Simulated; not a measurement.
# SnH6K2O6, a composed functional: a self-consistent calculation at fixed positions

Program: an electronic-structure code (development build), plane waves with its own PAW datasets. The cell is strained, with displaced atoms. It was generated, and needn't be a real material.

## Input

Lengths are in Å, energies in eV and positions fractional. Keys for the starting density, mixing and convergence are left out.

```yaml
crystal:
  lattice:
    - [3.293783, 2.012926, 4.294159]
    - [-3.245097, 1.929055, 4.293958]
    - [-0.048291, -3.741617, 4.205472]
  atoms:
    - { symbol: Sn, position: [0.011881, 0.98709, 0.005081] }
    - { symbol: H, position: [0.189712, 0.360304, 0.820687] }
    - { symbol: H, position: [0.789131, 0.260334, 0.361408] }
    - { symbol: H, position: [0.369851, 0.761012, 0.252632] }
    - { symbol: H, position: [0.783276, 0.66067, 0.204608] }
    - { symbol: H, position: [0.220829, 0.766203, 0.630607] }
    - { symbol: H, position: [0.63135, 0.215525, 0.770536] }
    - { symbol: K, position: [0.283167, 0.289593, 0.290793] }
    - { symbol: K, position: [0.713352, 0.717586, 0.73357] }
    - { symbol: O, position: [0.290028, 0.188842, 0.788782] }
    - { symbol: O, position: [0.802297, 0.27271, 0.196121] }
    - { symbol: O, position: [0.177138, 0.806905, 0.307111] }
    - { symbol: O, position: [0.690059, 0.830594, 0.19791] }
    - { symbol: O, position: [0.212708, 0.691494, 0.810211] }
    - { symbol: O, position: [0.786073, 0.194132, 0.703224] }
kpoints:
  mp_grid: { grid: [4, 4, 4], shift: [0.0, 0.0, 0.5] }
magnetization:
  spin_polarized: false
scf:
  occupations: { method: gaussian, width: 0.2645 }
  lower_state_search: "off"
hamiltonian:
  pseudopotentials: { kind: paw }
  xc: { exchange: r2scan, correlation: pbe }
basis:
  ecutwfc: 500
```

## Result

- Free energy: -12635.8842 eV per cell, -842.3923 eV per atom (its zero depends on the PAW datasets)
- Energy extrapolated to zero smearing: -12635.8842 eV per cell
- Valence electrons: 74
- k-points at the start of the run: 32
- Spin: not polarised

Electrons near each atom are the smooth valence density's integral over a sphere (radii in Å: Sn 1.40, H 0.66, K 1.40, O 0.95). The spheres may overlap, only waves up to 11 Å⁻¹ are summed, and the values aren't ionic charges.

| Atom | Electrons |
|---|---|
| Sn 1 | 12.48 |
| H 2 | 1.01 |
| H 3 | 1.29 |
| H 4 | 0.94 |
| H 5 | 1.20 |
| H 6 | 1.12 |
| H 7 | 1.49 |
| K 8 | 7.85 |
| K 9 | 7.85 |
| O 10 | 5.86 |
| O 11 | 5.99 |
| O 12 | 5.88 |
| O 13 | 5.91 |
| O 14 | 5.91 |
| O 15 | 6.00 |

Long-wave Fourier components of the smooth valence density, as its integral over the cell times exp(-iG·r), in electrons:

| h k l | d, Å | Re | Im |
|---|---|---|---|
| 1 0 0 | 5.264 | 11.1 | -0.64 |
| 0 1 0 | 5.169 | 13.1 | 0.31 |
| 0 0 1 | 5.154 | 11.6 | -0.01 |
| 1 1 0 | 4.326 | 8.56 | 1.89 |
| 1 1 1 | 4.263 | 7.59 | -1.23 |
| 0 1 1 | 4.238 | 7.53 | 0.15 |
| 1 0 1 | 4.185 | 7.94 | -0.89 |
| 1 0 -1 | 3.326 | 8.63 | 1.68 |
| 1 -1 0 | 3.269 | 8.15 | 0.69 |
| 0 1 -1 | 3.253 | 9.12 | 2.81 |
| 2 1 1 | 2.811 | 4.75 | -3.94 |
| 1 1 -1 | 2.805 | 5.99 | 0.53 |
| 1 2 1 | 2.797 | 3.83 | -0.63 |
| 1 -1 -1 | 2.790 | 6.69 | 0.30 |

This state isn't known to be the ground state.
